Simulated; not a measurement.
# Ge2ZrH2O6, a composed functional: a self-consistent calculation at fixed positions

Program: an electronic-structure code (development build), plane waves with its own PAW datasets. The cell is a known structure type with other elements put in, then strained and with its atoms displaced. It was generated, and needn't be a real material.

## Input

Lengths are in Å, energies in eV and positions fractional. Keys for the starting density, mixing and convergence are left out.

```yaml
crystal:
  lattice:
    - [5.27998, -0.025455, 0.08983]
    - [-2.662034, 4.739056, -0.121816]
    - [0.092499, -0.091437, 5.670147]
  atoms:
    - { symbol: Ge, position: [0.300742, 0.663752, 0.298697] }
    - { symbol: Ge, position: [0.696694, 0.365876, 0.687576] }
    - { symbol: Zr, position: [0.999715, 0.983244, 0.008122] }
    - { symbol: H, position: [0.314056, 0.660685, 0.568094] }
    - { symbol: H, position: [0.676549, 0.328136, 0.432811] }
    - { symbol: O, position: [0.195688, 0.843642, 0.22425] }
    - { symbol: O, position: [0.193772, 0.389992, 0.219068] }
    - { symbol: O, position: [0.627733, 0.833081, 0.19846] }
    - { symbol: O, position: [0.842399, 0.212389, 0.778091] }
    - { symbol: O, position: [0.801182, 0.677328, 0.805042] }
    - { symbol: O, position: [0.355323, 0.196494, 0.774769] }
kpoints:
  mp_grid: { grid: [4, 4, 3], shift: [0.0, 0.5, 0.0] }
magnetization:
  spin_polarized: false
scf:
  occupations: { method: fermi_dirac }
  lower_state_search: "off"
hamiltonian:
  pseudopotentials: { kind: paw }
  xc: { exchange: r2scan, correlation: pbesol }
basis:
  ecutwfc: 500
```

## Result

- Free energy: -16260.3122 eV per cell, -1478.2102 eV per atom (its zero depends on the PAW datasets)
- Energy extrapolated to zero smearing: -16260.1572 eV per cell
- Valence electrons: 78
- k-points at the start of the run: 24
- Spin: not polarised

Electrons near each atom are the smooth valence density's integral over a sphere (radii in Å: Ge 1.40, Zr 1.40, H 0.66, O 0.95). The spheres may overlap, only waves up to 11 Å⁻¹ are summed, and the values aren't ionic charges.

| Atom | Electrons |
|---|---|
| Ge 1 | 18.67 |
| Ge 2 | 16.71 |
| Zr 3 | 10.54 |
| H 4 | 0.67 |
| H 5 | 0.75 |
| O 6 | 6.22 |
| O 7 | 6.30 |
| O 8 | 5.92 |
| O 9 | 5.97 |
| O 10 | 6.03 |
| O 11 | 5.82 |

Long-wave Fourier components of the smooth valence density, as its integral over the cell times exp(-iG·r), in electrons:

| h k l | d, Å | Re | Im |
|---|---|---|---|
| 0 0 1 | 5.665 | 6.82 | -0.90 |
| 0 1 0 | 4.724 | -3.80 | 2.31 |
| 1 -1 0 | 4.625 | -2.49 | -0.60 |
| 1 0 0 | 4.591 | 1.56 | -0.96 |
| 0 1 -1 | 3.687 | -13.4 | 4.77 |
| 1 -1 1 | 3.664 | 37.7 | 5.15 |
| 1 0 1 | 3.590 | -18.7 | 1.13 |
| 0 1 1 | 3.572 | 37.2 | 0.25 |
| 1 0 -1 | 3.544 | 38.0 | -0.26 |
| 1 -1 -1 | 3.507 | -11.4 | -3.08 |
| 0 0 2 | 2.833 | -31.0 | -1.82 |
| 1 -2 0 | 2.715 | 16.6 | -1.21 |
| 1 1 0 | 2.694 | 15.6 | -1.37 |
| 2 -1 0 | 2.639 | 15.2 | 2.25 |

This state isn't known to be the ground state.
